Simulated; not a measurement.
# Ru4Al4, a composed functional: a self-consistent calculation at fixed positions

Program: an electronic-structure code (development build), plane waves with its own PAW datasets. The cell is strained, with displaced atoms. It was generated, and needn't be a real material.

## Input

Lengths are in Å, energies in eV and positions fractional. Keys for the starting density, mixing and convergence are left out.

```yaml
crystal:
  lattice:
    - [6.057797, -0.056467, -0.101651]
    - [-0.056467, 6.0185, -0.066414]
    - [-0.050825, -0.033207, 3.022634]
  atoms:
    - { symbol: Ru, position: [0.257161, 0.266645, 0.497278] }
    - { symbol: Ru, position: [0.303311, 0.72927, 0.512216] }
    - { symbol: Ru, position: [0.756681, 0.262517, 0.468828] }
    - { symbol: Ru, position: [0.735317, 0.76122, 0.498644] }
    - { symbol: Al, position: [0.034174, 0.017051, 0.022805] }
    - { symbol: Al, position: [0.991846, 0.489296, 0.047787] }
    - { symbol: Al, position: [0.431051, 0.986462, 0.997836] }
    - { symbol: Al, position: [0.471606, 0.50507, 0.950927] }
kpoints:
  mp_grid: { grid: [2, 2, 4], shift: [0, 0, 0] }
magnetization:
  spin_polarized: false
scf:
  occupations: { method: gaussian, width: 0.0116 }
hamiltonian:
  pseudopotentials: { kind: paw }
  xc: { exchange: pbe, correlation: pbe, exx: { coeff: 0.239 } }
basis:
  ecutwfc: 420
```

## Result

The hybrid ran on the mesh above. Its free energy and density were then corrected to a 3×3×6 mesh, by adding the change that a PBE run showed between the two meshes.

- Free energy: -25674.1476 eV per cell, -3209.2684 eV per atom (its zero depends on the PAW datasets)
- Valence electrons: 76
- k-points at the start of the run: 12
- Spin: not polarised

Electrons near each atom are the smooth valence density's integral over a sphere (radii in Å: Ru 1.40, Al 1.40). The spheres may overlap, only waves up to 11 Å⁻¹ are summed, and the values aren't ionic charges.

| Atom | Electrons |
|---|---|
| Ru 1 | 15.63 |
| Ru 2 | 15.79 |
| Ru 3 | 15.23 |
| Ru 4 | 15.16 |
| Al 5 | 2.46 |
| Al 6 | 2.57 |
| Al 7 | 2.97 |
| Al 8 | 3.17 |

Long-wave Fourier components of the smooth valence density, as its integral over the cell times exp(-iG·r), in electrons:

| h k l | d, Å | Re | Im |
|---|---|---|---|
| 1 0 0 | 6.054 | -5.82 | -0.85 |
| 0 1 0 | 6.017 | -3.44 | -0.20 |
| 1 -1 0 | 4.309 | 1.18 | 7.62 |
| 1 1 0 | 4.227 | -0.08 | -3.57 |
| 2 0 0 | 3.027 | -34.9 | 6.63 |
| 0 0 1 | 3.021 | -36.7 | -1.46 |
| 0 2 0 | 3.008 | -36.1 | 2.45 |
| 1 0 -1 | 2.740 | 1.43 | 0.17 |
| 2 -1 0 | 2.725 | 4.09 | -3.00 |
| 0 1 -1 | 2.724 | 4.67 | -0.15 |
| 1 -2 0 | 2.715 | 6.56 | -1.52 |
| 2 1 0 | 2.683 | -0.63 | 0.93 |
| 0 1 1 | 2.676 | -0.34 | -0.13 |
| 1 2 0 | 2.674 | 0.67 | -0.34 |

This state isn't known to be the ground state.
